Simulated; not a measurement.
# W4Al4B4, a composed functional: a self-consistent calculation at fixed positions

Program: an electronic-structure code (development build), plane waves with its own PAW datasets. The cell is disordered. It was generated, and needn't be a real material.

## Input

Lengths are in Å, energies in eV and positions fractional. Keys for the starting density, mixing and convergence are left out.

```yaml
crystal:
  lattice:
    - [4.981978, 1.16508, 0.660551]
    - [-0.149535, 5.300834, -0.591703]
    - [0.483726, 0.794552, 5.329246]
  atoms:
    - { symbol: W, position: [0.728587, 0.002757, 0.193067] }
    - { symbol: W, position: [0.233622, 0.048422, 0.913243] }
    - { symbol: W, position: [0.20003, 0.237829, 0.455536] }
    - { symbol: W, position: [0.040112, 0.526515, 0.084407] }
    - { symbol: Al, position: [0.572204, 0.464063, 0.261138] }
    - { symbol: Al, position: [0.649513, 0.691411, 0.906938] }
    - { symbol: Al, position: [0.489547, 0.753445, 0.567379] }
    - { symbol: Al, position: [0.245425, 0.803879, 0.293172] }
    - { symbol: B, position: [0.482226, 0.34317, 0.949596] }
    - { symbol: B, position: [0.880852, 0.760958, 0.494164] }
    - { symbol: B, position: [0.031681, 0.77983, 0.750137] }
    - { symbol: B, position: [0.844246, 0.315549, 0.846043] }
kpoints:
  mp_grid: { grid: [4, 4, 4], shift: [0.0, 0.5, 0.0] }
magnetization:
  spin_polarized: false
scf:
  occupations: { method: fermi_dirac }
  lower_state_search: "off"
hamiltonian:
  pseudopotentials: { kind: paw }
  xc: { exchange: rpw86, correlation: lda }
basis:
  ecutwfc: 420
```

## Result

- Free energy: -45058.4465 eV per cell, -3754.8705 eV per atom (its zero depends on the PAW datasets)
- Energy extrapolated to zero smearing: -45058.3688 eV per cell
- Valence electrons: 80
- k-points at the start of the run: 32
- Spin: not polarised

Electrons near each atom are the smooth valence density's integral over a sphere (radii in Å: W 1.40, Al 1.40, B 1.15). The spheres may overlap, only waves up to 11 Å⁻¹ are summed, and the values aren't ionic charges.

| Atom | Electrons |
|---|---|
| W 1 | 12.76 |
| W 2 | 13.01 |
| W 3 | 12.57 |
| W 4 | 13.07 |
| Al 5 | 3.54 |
| Al 6 | 3.61 |
| Al 7 | 3.42 |
| Al 8 | 3.62 |
| B 9 | 3.23 |
| B 10 | 3.33 |
| B 11 | 3.18 |
| B 12 | 3.14 |

Long-wave Fourier components of the smooth valence density, as its integral over the cell times exp(-iG·r), in electrons:

| h k l | d, Å | Re | Im |
|---|---|---|---|
| 0 1 0 | 5.245 | 8.27 | -7.32 |
| 0 0 1 | 5.244 | 12.9 | -10.3 |
| 1 0 0 | 4.919 | 12.1 | -9.97 |
| 1 0 1 | 4.124 | 11.8 | 1.03 |
| 1 1 0 | 3.962 | -17.3 | 0.83 |
| 0 1 -1 | 3.730 | 0.76 | 2.53 |
| 0 1 1 | 3.688 | -0.39 | 3.13 |
| 1 1 1 | 3.492 | 13.4 | 7.26 |
| 1 -1 0 | 3.303 | 2.96 | -0.54 |
| 1 0 -1 | 3.218 | -4.03 | 2.98 |
| 1 -1 1 | 3.039 | 0.33 | -0.96 |
| 1 1 -1 | 2.909 | -9.82 | -4.25 |
| 0 2 0 | 2.623 | 6.99 | -4.05 |
| 0 0 2 | 2.622 | 6.87 | 1.51 |

This state isn't known to be the ground state.
